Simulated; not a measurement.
# Ca2O4Sr2Bi2, PBE: a self-consistent calculation at fixed positions

Program: an electronic-structure code (development build), plane waves with its own PAW datasets. The cell is a known structure type with other elements put in, at an estimated volume. It was generated, and needn't be a real material.

## Input

Lengths are in Å, energies in eV and positions fractional. Keys for the starting density, mixing and convergence are left out.

```yaml
crystal:
  lattice:
    - [5.587635, 0.0, 0.0]
    - [2.793817, -6.439154, 0.0]
    - [0.0, 0.0, -5.458227]
  atoms:
    - { symbol: Ca, position: [0.7445, 0.511, 0.75] }
    - { symbol: Ca, position: [0.2555, 0.489, 0.25] }
    - { symbol: O, position: [0.247, 0.0, 0.0] }
    - { symbol: O, position: [0.753, 0.0, 0.5] }
    - { symbol: O, position: [0.753, 0.0, 0.0] }
    - { symbol: O, position: [0.247, 0.0, 0.5] }
    - { symbol: Sr, position: [0.405, 0.19, 0.75] }
    - { symbol: Sr, position: [0.595, 0.81, 0.25] }
    - { symbol: Bi, position: [0.0739, 0.8522, 0.75] }
    - { symbol: Bi, position: [0.9261, 0.1478, 0.25] }
kpoints:
  mp_grid: { grid: [4, 3, 4], shift: [0.0, 0.0, 0.0] }
magnetization:
  spin_polarized: false
scf:
  occupations: { method: fermi_dirac, width: 0.0133 }
  lower_state_search: "off"
hamiltonian:
  pseudopotentials: { kind: paw }
  xc: pbe
basis:
  ecutwfc: 420
```

## Result

- Free energy: -37783.2408 eV per cell, -3778.3241 eV per atom (its zero depends on the PAW datasets)
- Energy extrapolated to zero smearing: -37783.2375 eV per cell
- Valence electrons: 94
- k-points at the start of the run: 21
- Spin: not polarised

Electrons near each atom are the smooth valence density's integral over a sphere (radii in Å: Ca 1.40, O 0.95, Sr 1.40, Bi 1.40). The spheres may overlap, only waves up to 11 Å⁻¹ are summed, and the values aren't ionic charges.

| Atom | Electrons |
|---|---|
| Ca 1 | 8.47 |
| Ca 2 | 8.47 |
| O 3 | 5.75 |
| O 4 | 5.75 |
| O 5 | 5.75 |
| O 6 | 5.75 |
| Sr 7 | 8.36 |
| Sr 8 | 8.36 |
| Bi 9 | 13.03 |
| Bi 10 | 13.03 |

Long-wave Fourier components of the smooth valence density, as its integral over the cell times exp(-iG·r), in electrons:

| h k l | d, Å | Re | Im |
|---|---|---|---|
| 0 1 0 | 6.439 | 27.0 | 0.00 |
| 1 0 0 | 5.126 | 8.43 | 0.00 |
| 1 1 0 | 5.126 | 8.42 | 0.00 |
| 0 1 1 | 4.164 | -5.77 | 0.00 |
| 0 1 -1 | 4.164 | 5.77 | 0.00 |
| 1 0 1 | 3.736 | 2.36 | 0.00 |
| 1 0 -1 | 3.736 | -2.36 | 0.00 |
| 1 1 1 | 3.736 | -2.36 | 0.00 |
| 1 1 -1 | 3.736 | 2.36 | 0.00 |
| 1 2 0 | 3.404 | 6.79 | 0.00 |
| 1 -1 0 | 3.404 | 6.80 | 0.00 |
| 0 2 0 | 3.220 | 18.7 | 0.00 |
| 1 2 1 | 2.888 | -34.4 | 0.00 |
| 1 2 -1 | 2.888 | 34.4 | 0.00 |

This state isn't known to be the ground state.
